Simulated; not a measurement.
# Hg2Pr2Cs2Se6, PBE: a self-consistent calculation at fixed positions

Program: an electronic-structure code (development build), plane waves with its own PAW datasets. The cell matches entry 4313798 of the Crystallography Open Database, at 0.994 times its volume per atom.

## Input

Lengths are in Å, energies in eV and positions fractional. Keys for the starting density, mixing and convergence are left out.

```yaml
crystal:
  lattice:
    - [4.329503, 0.0, 0.0]
    - [2.164751, -7.853698, 0.0]
    - [0.0, 0.0, -11.220523]
  atoms:
    - { symbol: Hg, position: [0.45597, 0.08806, 0.75] }
    - { symbol: Hg, position: [0.54403, 0.91194, 0.25] }
    - { symbol: Pr, position: [0.0, 0.0, 0.0] }
    - { symbol: Pr, position: [0.0, 0.0, 0.5] }
    - { symbol: Cs, position: [0.74318, 0.51364, 0.75] }
    - { symbol: Cs, position: [0.25682, 0.48636, 0.25] }
    - { symbol: Se, position: [0.37525, 0.2495, 0.95087] }
    - { symbol: Se, position: [0.62475, 0.7505, 0.45087] }
    - { symbol: Se, position: [0.62475, 0.7505, 0.04913] }
    - { symbol: Se, position: [0.37525, 0.2495, 0.54913] }
    - { symbol: Se, position: [0.0619, 0.8762, 0.75] }
    - { symbol: Se, position: [0.9381, 0.1238, 0.25] }
kpoints:
  mp_grid: { grid: [4, 3, 2], shift: [0.0, 0.0, 0.0] }
magnetization:
  spin_polarized: false
scf:
  occupations: { method: fermi_dirac }
  lower_state_search: "off"
hamiltonian:
  pseudopotentials: { kind: paw }
  xc: pbe
basis:
  ecutwfc: 420
```

## Result

- Free energy: -85665.6184 eV per cell, -7138.8015 eV per atom (its zero depends on the PAW datasets)
- Energy extrapolated to zero smearing: -85665.0882 eV per cell
- Valence electrons: 180
- k-points at the start of the run: 14
- Spin: not polarised

Electrons near each atom are the smooth valence density's integral over a sphere (radii in Å: Hg 1.40, Pr 1.40, Cs 1.40, Se 1.40). The spheres may overlap, only waves up to 11 Å⁻¹ are summed, and the values aren't ionic charges.

| Atom | Electrons |
|---|---|
| Hg 1 | 18.67 |
| Hg 2 | 18.67 |
| Pr 3 | 10.38 |
| Pr 4 | 10.38 |
| Cs 5 | 6.70 |
| Cs 6 | 6.70 |
| Se 7 | 15.06 |
| Se 8 | 15.06 |
| Se 9 | 15.06 |
| Se 10 | 15.06 |
| Se 11 | 15.07 |
| Se 12 | 15.07 |

Long-wave Fourier components of the smooth valence density, as its integral over the cell times exp(-iG·r), in electrons:

| h k l | d, Å | Re | Im |
|---|---|---|---|
| 0 1 0 | 7.854 | 60.6 | 0.00 |
| 0 1 1 | 6.434 | 14.8 | 0.00 |
| 0 1 -1 | 6.434 | -14.8 | 0.00 |
| 0 0 2 | 5.610 | -9.26 | 0.00 |
| 0 1 2 | 4.565 | -18.3 | 0.00 |
| 0 1 -2 | 4.565 | -18.3 | 0.00 |
| 1 0 0 | 4.174 | -26.8 | 0.00 |
| 1 1 0 | 4.174 | -26.8 | 0.00 |
| 0 2 0 | 3.927 | -12.7 | 0.00 |
| 1 0 1 | 3.912 | 19.5 | 0.00 |
| 1 0 -1 | 3.912 | -19.5 | 0.00 |
| 1 1 1 | 3.912 | -19.5 | 0.00 |
| 1 1 -1 | 3.912 | 19.5 | 0.00 |
| 0 2 1 | 3.706 | 2.67 | 0.00 |

This state isn't known to be the ground state.
